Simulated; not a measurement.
# Zr2Te7SAg4Cs4, r2SCAN: a self-consistent calculation at fixed positions

Program: an electronic-structure code (development build), plane waves with its own PAW datasets. The cell is a crystal's, with a point defect. It was generated, and needn't be a real material.

## Input

Lengths are in Å, energies in eV and positions fractional. Keys for the starting density, mixing and convergence are left out.

```yaml
crystal:
  lattice:
    - [9.645704, 7.951473, 0.23799]
    - [2.754766, -7.358608, -0.092489]
    - [-0.072862, -0.110781, -6.595793]
  atoms:
    - { symbol: Zr, position: [0.02418, 0.055835, 0.960666] }
    - { symbol: Zr, position: [0.50004, 0.487472, 0.023767] }
    - { symbol: Te, position: [0.088282, 0.292841, 0.245347] }
    - { symbol: Te, position: [0.563877, 0.765782, 0.257951] }
    - { symbol: Te, position: [0.429641, 0.184356, 0.228796] }
    - { symbol: Te, position: [0.930233, 0.739686, 0.265058] }
    - { symbol: Te, position: [0.178936, 0.976443, 0.760658] }
    - { symbol: Te, position: [0.687286, 0.470915, 0.758304] }
    - { symbol: Te, position: [0.309841, 0.517501, 0.79004] }
    - { symbol: S, position: [0.819177, 0.019789, 0.734354] }
    - { symbol: Ag, position: [0.011447, 0.990458, 0.505709] }
    - { symbol: Ag, position: [0.524479, 0.516687, 0.496036] }
    - { symbol: Ag, position: [0.248791, 0.202855, 0.012119] }
    - { symbol: Ag, position: [0.767383, 0.763474, 0.999354] }
    - { symbol: Cs, position: [0.253564, 0.761717, 0.277174] }
    - { symbol: Cs, position: [0.762217, 0.225313, 0.263933] }
    - { symbol: Cs, position: [0.98378, 0.486028, 0.728528] }
    - { symbol: Cs, position: [0.516793, 0.024493, 0.757712] }
kpoints:
  mp_grid: { grid: [2, 3, 3], shift: [0.5, 0.5, 0.5] }
magnetization:
  spin_polarized: false
scf:
  occupations: { method: gaussian, width: 0.1233 }
  lower_state_search: "off"
hamiltonian:
  pseudopotentials: { kind: paw }
  xc: r2scan
total_charge: -1
basis:
  ecutwfc: 500
```

## Result

- Free energy: -111422.7372 eV per cell, -6190.1521 eV per atom (its zero depends on the PAW datasets)
- Energy extrapolated to zero smearing: -111422.6955 eV per cell
- Valence electrons: 255
- k-points at the start of the run: 9
- Spin: not polarised

Electrons near each atom are the smooth valence density's integral over a sphere (radii in Å: Zr 1.40, Te 1.40, S 1.32, Ag 1.40, Cs 1.40). The spheres may overlap, only waves up to 11 Å⁻¹ are summed, and the values aren't ionic charges.

| Atom | Electrons |
|---|---|
| Zr 1 | 10.11 |
| Zr 2 | 10.10 |
| Te 3 | 14.31 |
| Te 4 | 14.40 |
| Te 5 | 14.33 |
| Te 6 | 14.28 |
| Te 7 | 14.44 |
| Te 8 | 14.23 |
| Te 9 | 14.19 |
| S 10 | 5.22 |
| Ag 11 | 18.22 |
| Ag 12 | 18.19 |
| Ag 13 | 18.45 |
| Ag 14 | 18.10 |
| Cs 15 | 6.72 |
| Cs 16 | 6.69 |
| Cs 17 | 6.70 |
| Cs 18 | 6.71 |

Long-wave Fourier components of the smooth valence density, as its integral over the cell times exp(-iG·r), in electrons:

| h k l | d, Å | Re | Im |
|---|---|---|---|
| 1 0 0 | 11.817 | -0.89 | -9.53 |
| 1 -1 0 | 7.479 | 88.5 | -15.7 |
| 0 1 0 | 7.430 | 1.08 | -0.29 |
| 0 0 1 | 6.592 | 22.2 | -9.26 |
| 2 0 0 | 5.908 | 19.6 | -14.0 |
| 1 0 -1 | 5.838 | -6.29 | -11.0 |
| 1 0 1 | 5.679 | 0.59 | -4.89 |
| 2 -1 0 | 5.593 | 9.04 | -3.91 |
| 1 1 0 | 5.532 | 9.10 | -16.4 |
| 1 -1 -1 | 5.027 | 10.2 | 0.95 |
| 0 1 1 | 4.960 | 5.34 | -16.7 |
| 0 1 -1 | 4.902 | 1.36 | -2.09 |
| 1 -1 1 | 4.868 | 27.7 | -2.53 |
| 2 0 -1 | 4.472 | -54.5 | 43.7 |

This state isn't known to be the ground state.
